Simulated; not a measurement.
# VSe2Na, HSE06: a self-consistent calculation at fixed positions

Program: an electronic-structure code (development build), plane waves with its own PAW datasets. The cell is a known structure type with other elements put in, at an estimated volume. It was generated, and needn't be a real material.

## Input

Lengths are in Å, energies in eV and positions fractional. Keys for the starting density, mixing and convergence are left out.

```yaml
crystal:
  lattice:
    - [1.764111, 3.055529, 0.0]
    - [-1.764111, 3.055529, 0.0]
    - [0.0, -2.037016, 7.388251]
  atoms:
    - { symbol: V, position: [0.0, 0.0, 0.0] }
    - { symbol: Se, position: [0.61, 0.61, 0.83] }
    - { symbol: Na, position: [0.83, 0.83, 0.49] }
    - { symbol: Se, position: [0.4, 0.4, 0.2] }
kpoints:
  mp_grid: { grid: [4, 4, 1], shift: [0, 0, 0] }
magnetization:
  spin_polarized: false
scf:
  occupations: { method: fermi_dirac }
hamiltonian:
  pseudopotentials: { kind: paw }
  xc: hse06
basis:
  ecutwfc: 420
```

## Result

The hybrid ran on the mesh above. Its free energy and density were then corrected to a 6×6×3 mesh, by adding the change that a PBE run showed between the two meshes.

- Free energy: -15341.4044 eV per cell, -3835.3511 eV per atom (its zero depends on the PAW datasets)
- Valence electrons: 54
- k-points at the start of the run: 7
- Spin: not polarised

Electrons near each atom are the smooth valence density's integral over a sphere (radii in Å: V 1.40, Se 1.40, Na 1.40). The spheres may overlap, only waves up to 11 Å⁻¹ are summed, and the values aren't ionic charges.

| Atom | Electrons |
|---|---|
| V 1 | 12.43 |
| Se 2 | 15.34 |
| Na 3 | 8.25 |
| Se 4 | 15.22 |

Long-wave Fourier components of the smooth valence density, as the integral over the cell of the density times exp(-iG·r), in electrons:

| h k l | d, Å | Re | Im |
|---|---|---|---|
| 0 0 1 | 7.388 | 15.4 | -1.65 |
| 0 0 2 | 3.694 | -0.14 | 4.09 |
| 0 1 0 | 3.027 | -5.80 | 6.43 |
| 1 1 -1 | 3.027 | -5.86 | -6.43 |
| 1 0 0 | 3.027 | -5.80 | 6.43 |
| 0 1 -1 | 2.946 | 10.1 | -5.26 |
| 1 1 0 | 2.946 | 10.0 | 5.26 |
| 1 0 -1 | 2.946 | 10.1 | -5.26 |
| 0 1 1 | 2.676 | -12.6 | -3.53 |
| 1 1 -2 | 2.676 | -12.7 | 3.53 |
| 1 0 1 | 2.676 | -12.6 | -3.53 |
| 0 1 -2 | 2.516 | 29.4 | 7.95 |
| 1 1 1 | 2.516 | 29.4 | -7.95 |
| 1 0 -2 | 2.516 | 29.4 | 7.95 |

This state isn't known to be the ground state.
